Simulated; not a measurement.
# SnTiNi, PBE: a self-consistent calculation at fixed positions

Program: an electronic-structure code (development build), plane waves with its own PAW datasets. The cell is a known structure type with other elements put in, then strained and with its atoms displaced. It was generated, and needn't be a real material.

## Input

Lengths are in Å, energies in eV and positions fractional. Keys for the starting density, mixing and convergence are left out.

```yaml
crystal:
  lattice:
    - [-0.01413, 3.025747, 3.00597]
    - [3.00447, -0.012729, 3.004569]
    - [2.999222, 3.019098, -0.007481]
  atoms:
    - { symbol: Sn, position: [0.503893, 0.511366, 0.506875] }
    - { symbol: Ti, position: [0.263572, 0.246197, 0.239232] }
    - { symbol: Ni, position: [0.991393, 0.995627, 0.999766] }
kpoints:
  mp_grid: { grid: [5, 5, 5], shift: [0.0, 0.0, 0.0] }
magnetization:
  spin_polarized: false
scf:
  occupations: { method: fermi_dirac, width: 0.0249 }
  lower_state_search: "off"
hamiltonian:
  pseudopotentials: { kind: paw }
  xc: pbe
basis:
  ecutwfc: 420
```

## Result

- Free energy: -14362.9796 eV per cell, -4787.6599 eV per atom (its zero depends on the PAW datasets)
- Energy extrapolated to zero smearing: -14362.9770 eV per cell
- Valence electrons: 44
- k-points at the start of the run: 63
- Spin: not polarised

Electrons near each atom are the smooth valence density's integral over a sphere (radii in Å: Sn 1.40, Ti 1.40, Ni 1.38). The spheres may overlap, only waves up to 11 Å⁻¹ are summed, and the values aren't ionic charges.

| Atom | Electrons |
|---|---|
| Sn 1 | 12.53 |
| Ti 2 | 11.19 |
| Ni 3 | 17.55 |

Long-wave Fourier components of the smooth valence density, as the integral over the cell of the density times exp(-iG·r), in electrons:

| h k l | d, Å | Re | Im |
|---|---|---|---|
| 1 0 0 | 3.491 | 4.61 | -7.05 |
| 0 1 0 | 3.488 | 5.56 | -7.03 |
| 0 0 1 | 3.480 | 5.90 | -7.64 |
| 1 1 1 | 3.469 | 5.32 | 10.5 |
| 1 0 1 | 3.029 | 14.5 | 0.34 |
| 1 1 0 | 3.009 | 14.4 | 0.79 |
| 0 1 1 | 3.009 | 14.4 | -1.22 |
| 1 -1 0 | 2.142 | 21.9 | -0.01 |
| 0 1 -1 | 2.137 | 21.9 | -0.10 |
| 2 1 1 | 2.132 | 21.7 | 0.17 |
| 1 0 -1 | 2.131 | 21.8 | -0.11 |
| 1 1 2 | 2.128 | 21.7 | 0.29 |
| 1 2 1 | 2.124 | 21.6 | 0.19 |
| 1 -1 1 | 1.828 | 4.92 | -3.96 |

This state isn't known to be the ground state. Spin polarisation was switched off, and a magnetic state may lie much lower.
